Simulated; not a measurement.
# NBa2H, PBE: a self-consistent calculation at fixed positions

Program: an electronic-structure code (development build), plane waves with its own PAW datasets. The cell matches entry 4030485 of the Crystallography Open Database, at 1.004 times its volume per atom.

## Input

Lengths are in Å, energies in eV and positions fractional. Keys for the starting density, mixing and convergence are left out.

```yaml
crystal:
  lattice:
    - [4.030669, 0.0, 0.0]
    - [-2.015335, 3.490664, 0.0]
    - [0.0, -2.327106, 6.838922]
  atoms:
    - { symbol: "N", position: [0.5, 0.0, 0.5] }
    - { symbol: Ba, position: [0.24004, 0.48008, 0.72012] }
    - { symbol: Ba, position: [0.75996, 0.51992, 0.27988] }
    - { symbol: H, position: [0.0, 0.0, 0.0] }
kpoints:
  mp_grid: { grid: [5, 5, 3], shift: [0.0, 0.5, 0.5] }
magnetization:
  spin_polarized: false
scf:
  occupations: { method: fermi_dirac }
  lower_state_search: "off"
hamiltonian:
  pseudopotentials: { kind: paw }
  xc: pbe
basis:
  ecutwfc: 420
```

## Result

- Free energy: -12300.9903 eV per cell, -3075.2476 eV per atom (its zero depends on the PAW datasets)
- Energy extrapolated to zero smearing: -12300.9898 eV per cell
- Valence electrons: 26
- k-points at the start of the run: 24
- Spin: not polarised

Electrons near each atom are the smooth valence density's integral over a sphere (radii in Å: N 1.02, Ba 1.40, H 0.66). The spheres may overlap, only waves up to 11 Å⁻¹ are summed, and the values aren't ionic charges.

| Atom | Electrons |
|---|---|
| N 1 | 4.64 |
| Ba 2 | 7.42 |
| Ba 3 | 7.42 |
| H 4 | 0.61 |

Long-wave Fourier components of the smooth valence density, as its integral over the cell times exp(-iG·r), in electrons:

| h k l | d, Å | Re | Im |
|---|---|---|---|
| 0 0 1 | 6.839 | -6.88 | 0.00 |
| 1 0 0 | 3.441 | -2.55 | 0.00 |
| 0 1 -1 | 3.441 | -2.55 | 0.00 |
| 1 -1 0 | 3.441 | -2.55 | 0.00 |
| 0 0 2 | 3.420 | -3.13 | 0.00 |
| 1 0 -1 | 3.305 | -3.34 | 0.00 |
| 0 1 0 | 3.305 | -3.34 | 0.00 |
| 1 -1 1 | 3.305 | -3.34 | 0.00 |
| 0 1 -2 | 2.886 | 10.5 | 0.00 |
| 1 0 1 | 2.886 | 10.5 | 0.00 |
| 1 -1 -1 | 2.886 | 10.5 | 0.00 |
| 0 1 1 | 2.659 | -0.78 | 0.00 |
| 1 0 -2 | 2.659 | -0.78 | 0.00 |
| 1 -1 2 | 2.659 | -0.78 | 0.00 |

This state isn't known to be the ground state.
